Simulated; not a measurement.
# RhO3, r2SCAN: a self-consistent calculation at fixed positions

Program: an electronic-structure code (development build), plane waves with its own PAW datasets. The system is an isolated atom, molecule or cluster in a periodic box.

## Input

Lengths are in Å, energies in eV and positions fractional. Keys for the starting density, mixing and convergence are left out.

```yaml
crystal:
  lattice:
    - [14.374538, 0.0, 0.0]
    - [0.0, 14.374538, 0.0]
    - [0.0, 0.0, 14.374538]
  atoms:
    - { symbol: Rh, position: [0.5, 0.5, 0.5] }
    - { symbol: O, position: [0.613792667, 0.5, 0.546747941] }
    - { symbol: O, position: [0.443103666, 0.59854734, 0.546747941] }
    - { symbol: O, position: [0.443103666, 0.40145266, 0.546747941] }
kpoints:
  mp_grid: { grid: [1, 1, 1], shift: [0.0, 0.0, 0.0] }
magnetization:
  spin_polarized: false
scf:
  occupations: { method: fermi_dirac }
  lower_state_search: "off"
hamiltonian:
  pseudopotentials: { kind: paw }
  xc: r2scan
basis:
  ecutwfc: 500
```

## Result

- Free energy: -8110.8663 eV per cell, -2027.7166 eV per atom (its zero depends on the PAW datasets)
- Energy extrapolated to zero smearing: -8110.7530 eV per cell
- Valence electrons: 35
- k-points at the start of the run: 1
- Spin: not polarised

Electrons near each atom are the smooth valence density's integral over a sphere (radii in Å: Rh 1.40, O 0.95). The spheres may overlap, only waves up to 11 Å⁻¹ are summed, and the values aren't ionic charges.

| Atom | Electrons |
|---|---|
| Rh 1 | 17.13 |
| O 2 | 5.49 |
| O 3 | 5.49 |
| O 4 | 5.49 |

Long-wave Fourier components of the smooth valence density, as its integral over the cell times exp(-iG·r), in electrons:

| h k l | d, Å | Re | Im |
|---|---|---|---|
| 0 0 1 | 14.374 | -33.5 | 5.32 |
| 0 1 0 | 14.374 | -32.1 | 0.00 |
| 1 0 0 | 14.374 | -32.1 | -0.27 |
| 0 1 1 | 10.164 | 30.7 | -4.59 |
| 0 1 -1 | 10.164 | 30.7 | 4.59 |
| 1 0 1 | 10.164 | 30.8 | -4.34 |
| 1 0 -1 | 10.164 | 30.7 | 4.84 |
| 1 1 0 | 10.164 | 29.3 | -0.52 |
| 1 -1 0 | 10.164 | 29.3 | -0.52 |
| 1 1 1 | 8.299 | -28.0 | 4.40 |
| 1 1 -1 | 8.299 | -28.3 | -3.43 |
| 1 -1 1 | 8.299 | -28.0 | 4.40 |
| 1 -1 -1 | 8.299 | -28.3 | -3.43 |
| 0 0 2 | 7.187 | 29.5 | -9.70 |

This state isn't known to be the ground state.
